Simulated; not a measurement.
# Sr2FCdO6, r2SCAN: a self-consistent calculation at fixed positions

Program: an electronic-structure code (development build), plane waves with its own PAW datasets. The cell is a known structure type with other elements put in, at an estimated volume, with no exact symmetry. It was generated, and needn't be a real material.

## Input

Lengths are in Å, energies in eV and positions fractional. Keys for the starting density, mixing and convergence are left out.

```yaml
crystal:
  lattice:
    - [-0.06617184, 5.49721079, -0.01513547]
    - [5.46796347, -0.0665417, -0.02472297]
    - [2.71660808, 2.72549084, -3.94177773]
  atoms:
    - { symbol: Sr, position: [0.241595, 0.746396, 0.505002] }
    - { symbol: Sr, position: [0.756416, 0.255349, 0.488254] }
    - { symbol: F, position: [0.997825, 0.993389, 0.001469] }
    - { symbol: Cd, position: [0.496264, 0.495319, 0.004485] }
    - { symbol: O, position: [0.244178, 0.230499, 0.51815] }
    - { symbol: O, position: [0.748556, 0.760332, 0.490718] }
    - { symbol: O, position: [0.203476, 0.262676, 0.025083] }
    - { symbol: O, position: [0.797021, 0.729412, 0.984384] }
    - { symbol: O, position: [0.271056, 0.784415, 0.994786] }
    - { symbol: O, position: [0.718059, 0.207565, 0.023292] }
kpoints:
  mp_grid: { grid: [4, 4, 5], shift: [0.0, 0.0, 0.5] }
magnetization:
  spin_polarized: false
scf:
  occupations: { method: fermi_dirac }
  lower_state_search: "off"
hamiltonian:
  pseudopotentials: { kind: paw }
  xc: r2scan
basis:
  ecutwfc: 500
```

## Result

- Free energy: -19587.9415 eV per cell, -1958.7941 eV per atom (its zero depends on the PAW datasets)
- Energy extrapolated to zero smearing: -19587.8377 eV per cell
- Valence electrons: 83
- k-points at the start of the run: 42
- Spin: not polarised

Electrons near each atom are the smooth valence density's integral over a sphere (radii in Å: Sr 1.40, F 0.96, Cd 1.40, O 0.95). The spheres may overlap, only waves up to 11 Å⁻¹ are summed, and the values aren't ionic charges.

| Atom | Electrons |
|---|---|
| Sr 1 | 8.06 |
| Sr 2 | 8.06 |
| F 3 | 6.47 |
| Cd 4 | 19.72 |
| O 5 | 5.52 |
| O 6 | 5.52 |
| O 7 | 5.55 |
| O 8 | 5.53 |
| O 9 | 5.52 |
| O 10 | 5.52 |

Long-wave Fourier components of the smooth valence density, as its integral over the cell times exp(-iG·r), in electrons:

| h k l | d, Å | Re | Im |
|---|---|---|---|
| 1 0 1 | 4.513 | -8.40 | 0.06 |
| 0 1 1 | 4.503 | -11.5 | 0.12 |
| 1 0 0 | 4.489 | -8.08 | -0.36 |
| 0 1 0 | 4.467 | -8.09 | -0.17 |
| 1 -1 0 | 3.924 | 18.3 | -0.79 |
| 0 0 1 | 3.922 | 19.1 | -1.34 |
| 1 1 1 | 3.830 | 18.6 | 0.70 |
| 1 -1 -1 | 2.777 | 16.3 | -0.60 |
| 1 -1 1 | 2.771 | 17.3 | -0.10 |
| 1 1 2 | 2.754 | 17.2 | 0.39 |
| 2 0 1 | 2.748 | 18.4 | 0.91 |
| 0 2 1 | 2.733 | 18.3 | 0.95 |
| 1 1 0 | 2.727 | 16.6 | 0.76 |
| 0 1 2 | 2.367 | -8.71 | 0.46 |

This state isn't known to be the ground state.
